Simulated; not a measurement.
# Li4Mn2Si2O7, LDA +U: a self-consistent calculation at fixed positions

Program: an electronic-structure code (development build), plane waves with its own PAW datasets. The cell is a crystal's, with a point defect. It was generated, and needn't be a real material.

## Input

Lengths are in Å, energies in eV and positions fractional. Keys for the starting density, mixing and convergence are left out.

```yaml
crystal:
  lattice:
    - [6.259927, -0.002019, -0.007911]
    - [-0.001717, 5.31637, -0.001684]
    - [-0.006226, -0.001559, 4.904379]
  atoms:
    - { symbol: Li, position: [0.754661, 0.830285, 0.993917] }
    - { symbol: Li, position: [0.734309, 0.186648, 0.50571] }
    - { symbol: Li, position: [0.2507, 0.843785, 0.985425] }
    - { symbol: Li, position: [0.243238, 0.150005, 0.485755] }
    - { symbol: Mn, position: [0.51165, 0.309657, 0.000966] }
    - { symbol: Mn, position: [0.000661, 0.664691, 0.485996] }
    - { symbol: Si, position: [0.012316, 0.323627, 0.996973] }
    - { symbol: Si, position: [0.516711, 0.677237, 0.474065] }
    - { symbol: O, position: [0.503715, 0.673486, 0.139919] }
    - { symbol: O, position: [0.002165, 0.343097, 0.646265] }
    - { symbol: O, position: [0.509234, 0.385409, 0.587762] }
    - { symbol: O, position: [0.010318, 0.630313, 0.091339] }
    - { symbol: O, position: [0.717966, 0.823509, 0.583128] }
    - { symbol: O, position: [0.201408, 0.202624, 0.080761] }
    - { symbol: O, position: [0.26969, 0.832543, 0.580407] }
  symmetry: { detect: false, time_reversal: true }
kpoints:
  mp_grid: { grid: [3, 4, 4], shift: [0.5, 0.0, 0.5] }
magnetization:
  spin_polarized: true
scf:
  occupations: { method: fermi_dirac }
  lower_state_search: "off"
hamiltonian:
  pseudopotentials: { kind: paw }
  xc: lda
  hubbard:
    projectors: all-electron-ortho-atomic
    sites: [{ species: Mn, l: d, u_eff: 4.99 }]
basis:
  ecutwfc: 420
```

## Result

- Free energy: -13601.7234 eV per cell, -906.7816 eV per atom (its zero depends on the PAW datasets)
- Energy extrapolated to zero smearing: -13601.7234 eV per cell
- Valence electrons: 92
- k-points at the start of the run: 24
- Spin: collinear
- Total spin moment of the cell: about 0.0 μB

Electrons near each atom are the smooth valence density's integral over a sphere (radii in Å: Li 1.40, Mn 1.40, Si 1.40, O 0.95). The spheres may overlap, only waves up to 11 Å⁻¹ are summed, and the values aren't ionic charges. The spin moments are the program's own, from other spheres that don't overlap.

| Atom | Electrons | Spin moment, μB |
|---|---|---|
| Li 1 | 3.40 | 0.00 |
| Li 2 | 3.71 | 0.00 |
| Li 3 | 3.63 | 0.00 |
| Li 4 | 3.89 | 0.00 |
| Mn 5 | 14.14 | -4.05 |
| Mn 6 | 14.91 | 3.78 |
| Si 7 | 6.81 | 0.01 |
| Si 8 | 6.78 | 0.00 |
| O 9 | 5.83 | -0.03 |
| O 10 | 5.82 | 0.05 |
| O 11 | 5.82 | -0.03 |
| O 12 | 5.82 | 0.04 |
| O 13 | 5.87 | 0.02 |
| O 14 | 6.01 | -0.01 |
| O 15 | 5.76 | 0.03 |

Long-wave Fourier components of the smooth valence density, as its integral over the cell times exp(-iG·r), in electrons:

| h k l | d, Å | Re | Im |
|---|---|---|---|
| 1 0 0 | 6.260 | 0.00 | -4.42 |
| 0 1 0 | 5.316 | -15.4 | 4.13 |
| 0 0 1 | 4.904 | -4.51 | 1.40 |
| 1 -1 0 | 4.053 | 1.44 | -16.1 |
| 1 1 0 | 4.051 | -5.88 | 10.7 |
| 1 0 -1 | 3.865 | -12.0 | -4.13 |
| 1 0 1 | 3.856 | -17.3 | -3.51 |
| 0 1 -1 | 3.606 | -5.01 | -18.2 |
| 0 1 1 | 3.604 | 3.93 | -14.6 |
| 2 0 0 | 3.130 | 21.1 | -7.24 |
| 1 1 -1 | 3.127 | 3.06 | -1.88 |
| 1 -1 -1 | 3.126 | 11.0 | 1.53 |
| 1 -1 1 | 3.123 | 8.46 | -3.66 |
| 1 1 1 | 3.120 | 3.87 | 1.83 |

This state isn't known to be the ground state.
